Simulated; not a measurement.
# Th6Ge4, a composed functional: a self-consistent calculation at fixed positions

Program: an electronic-structure code (development build), plane waves with its own PAW datasets. The cell is strained, with displaced atoms. It was generated, and needn't be a real material.

## Input

Lengths are in Å, energies in eV and positions fractional. Keys for the starting density, mixing and convergence are left out.

```yaml
crystal:
  lattice:
    - [7.909502, 0.045274, 0.086835]
    - [0.045274, 8.002661, -0.106687]
    - [0.045804, -0.056275, 4.248752]
  atoms:
    - { symbol: Th, position: [0.031082, 0.981935, 0.029467] }
    - { symbol: Th, position: [0.457717, 0.486056, 0.113781] }
    - { symbol: Th, position: [0.20108, 0.687522, 0.558829] }
    - { symbol: Th, position: [0.329199, 0.163838, 0.476827] }
    - { symbol: Th, position: [0.824934, 0.355887, 0.513403] }
    - { symbol: Th, position: [0.656088, 0.813898, 0.440689] }
    - { symbol: Ge, position: [0.372886, 0.876742, 0.030349] }
    - { symbol: Ge, position: [0.10414, 0.378829, 0.979948] }
    - { symbol: Ge, position: [0.636062, 0.061491, 0.965385] }
    - { symbol: Ge, position: [0.87261, 0.645146, 0.95318] }
kpoints:
  mp_grid: { grid: [1, 1, 3], shift: [0, 0, 0] }
magnetization:
  spin_polarized: false
scf:
  occupations: { method: gaussian, width: 0.0755 }
hamiltonian:
  pseudopotentials: { kind: paw }
  xc: { exchange: pbe, correlation: pbe, exx: { coeff: 0.32 } }
basis:
  ecutwfc: 420
```

## Result

The hybrid ran on the mesh above. Its free energy and density were then corrected to a 3×3×4 mesh, by adding the change that a PBE run showed between the two meshes.

- Free energy: -96582.5162 eV per cell, -9658.2516 eV per atom (its zero depends on the PAW datasets)
- Valence electrons: 128
- k-points at the start of the run: 2
- Spin: not polarised

Electrons near each atom are the smooth valence density's integral over a sphere (radii in Å: Th 1.40, Ge 1.40). The spheres may overlap, only waves up to 11 Å⁻¹ are summed, and the values aren't ionic charges.

| Atom | Electrons |
|---|---|
| Th 1 | 8.57 |
| Th 2 | 8.61 |
| Th 3 | 8.61 |
| Th 4 | 8.50 |
| Th 5 | 8.41 |
| Th 6 | 8.56 |
| Ge 7 | 13.37 |
| Ge 8 | 13.05 |
| Ge 9 | 13.06 |
| Ge 10 | 13.09 |

Long-wave Fourier components of the smooth valence density, as its integral over the cell times exp(-iG·r), in electrons:

| h k l | d, Å | Re | Im |
|---|---|---|---|
| 0 1 0 | 8.000 | 3.04 | 7.91 |
| 1 0 0 | 7.908 | -0.82 | -3.81 |
| 1 1 0 | 5.657 | -19.1 | -2.53 |
| 1 -1 0 | 5.591 | -15.1 | 3.13 |
| 0 0 1 | 4.247 | 30.9 | -0.86 |
| 0 2 0 | 4.000 | 5.16 | 6.72 |
| 2 0 0 | 3.954 | -2.52 | 2.03 |
| 0 1 -1 | 3.793 | 4.85 | 5.93 |
| 1 0 1 | 3.776 | 0.85 | 7.76 |
| 0 1 1 | 3.710 | 5.27 | 2.04 |
| 1 0 -1 | 3.708 | 7.49 | -8.35 |
| 1 2 0 | 3.587 | 7.58 | 2.91 |
| 2 1 0 | 3.561 | -14.4 | -9.59 |
| 1 -2 0 | 3.553 | -17.9 | 2.28 |

This state isn't known to be the ground state.
